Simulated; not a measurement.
# Ag3Ca3As3, a composed functional: a self-consistent calculation at fixed positions

Program: an electronic-structure code (development build), plane waves with its own PAW datasets. The cell matches entry 7209305 of the Crystallography Open Database, at 1.022 times its volume per atom.

## Input

Lengths are in Å, energies in eV and positions fractional. Keys for the starting density, mixing and convergence are left out.

```yaml
crystal:
  lattice:
    - [7.257651, 0.0, 0.0]
    - [-3.628826, 6.285313, 0.0]
    - [0.0, 0.0, 4.3018]
  atoms:
    - { symbol: Ag, position: [0.2492, 0.0, 0.0] }
    - { symbol: Ag, position: [0.7508, 0.7508, 0.0] }
    - { symbol: Ag, position: [0.0, 0.2492, 0.0] }
    - { symbol: Ca, position: [0.5854, 0.0, 0.5] }
    - { symbol: Ca, position: [0.4146, 0.4146, 0.5] }
    - { symbol: Ca, position: [0.0, 0.5854, 0.5] }
    - { symbol: As, position: [0.3333, 0.6667, 0.0] }
    - { symbol: As, position: [0.6667, 0.3333, 0.0] }
    - { symbol: As, position: [0.0, 0.0, 0.5] }
kpoints:
  mp_grid: { grid: [2, 2, 3], shift: [0, 0, 0] }
magnetization:
  spin_polarized: false
scf:
  occupations: { method: fermi_dirac }
hamiltonian:
  pseudopotentials: { kind: paw }
  xc: { exchange: pbe, correlation: pbe, exx: { coeff: 0.409 } }
basis:
  ecutwfc: 420
```

## Result

The hybrid ran on the mesh above. Its free energy and density were then corrected to a 3×3×4 mesh, by adding the change that a PBE run showed between the two meshes.

- Free energy: -42822.5228 eV per cell, -4758.0581 eV per atom (its zero depends on the PAW datasets)
- Valence electrons: 132
- k-points at the start of the run: 6
- Spin: not polarised

Electrons near each atom are the smooth valence density's integral over a sphere (radii in Å: Ag 1.40, Ca 1.40, As 1.40). The spheres may overlap, only waves up to 11 Å⁻¹ are summed, and the values aren't ionic charges.

| Atom | Electrons |
|---|---|
| Ag 1 | 18.07 |
| Ag 2 | 18.07 |
| Ag 3 | 18.07 |
| Ca 4 | 8.39 |
| Ca 5 | 8.39 |
| Ca 6 | 8.39 |
| As 7 | 14.17 |
| As 8 | 14.17 |
| As 9 | 14.13 |

Long-wave Fourier components of the smooth valence density, as its integral over the cell times exp(-iG·r), in electrons:

| h k l | d, Å | Re | Im |
|---|---|---|---|
| 0 1 0 | 6.285 | 11.3 | 0.00 |
| 1 0 0 | 6.285 | 11.3 | 0.00 |
| 1 -1 0 | 6.285 | 11.3 | 0.00 |
| 0 0 1 | 4.302 | 37.1 | 0.00 |
| 1 1 0 | 3.629 | 12.0 | -16.1 |
| 1 -2 0 | 3.629 | 12.0 | -16.1 |
| 2 -1 0 | 3.629 | 12.0 | 16.1 |
| 0 1 1 | 3.550 | -3.62 | 0.00 |
| 0 1 -1 | 3.550 | -3.62 | 0.00 |
| 1 0 1 | 3.550 | -3.62 | 0.00 |
| 1 0 -1 | 3.550 | -3.62 | 0.00 |
| 1 -1 1 | 3.550 | -3.63 | 0.00 |
| 1 -1 -1 | 3.550 | -3.63 | 0.00 |
| 0 2 0 | 3.143 | -1.91 | 0.00 |

This state isn't known to be the ground state.
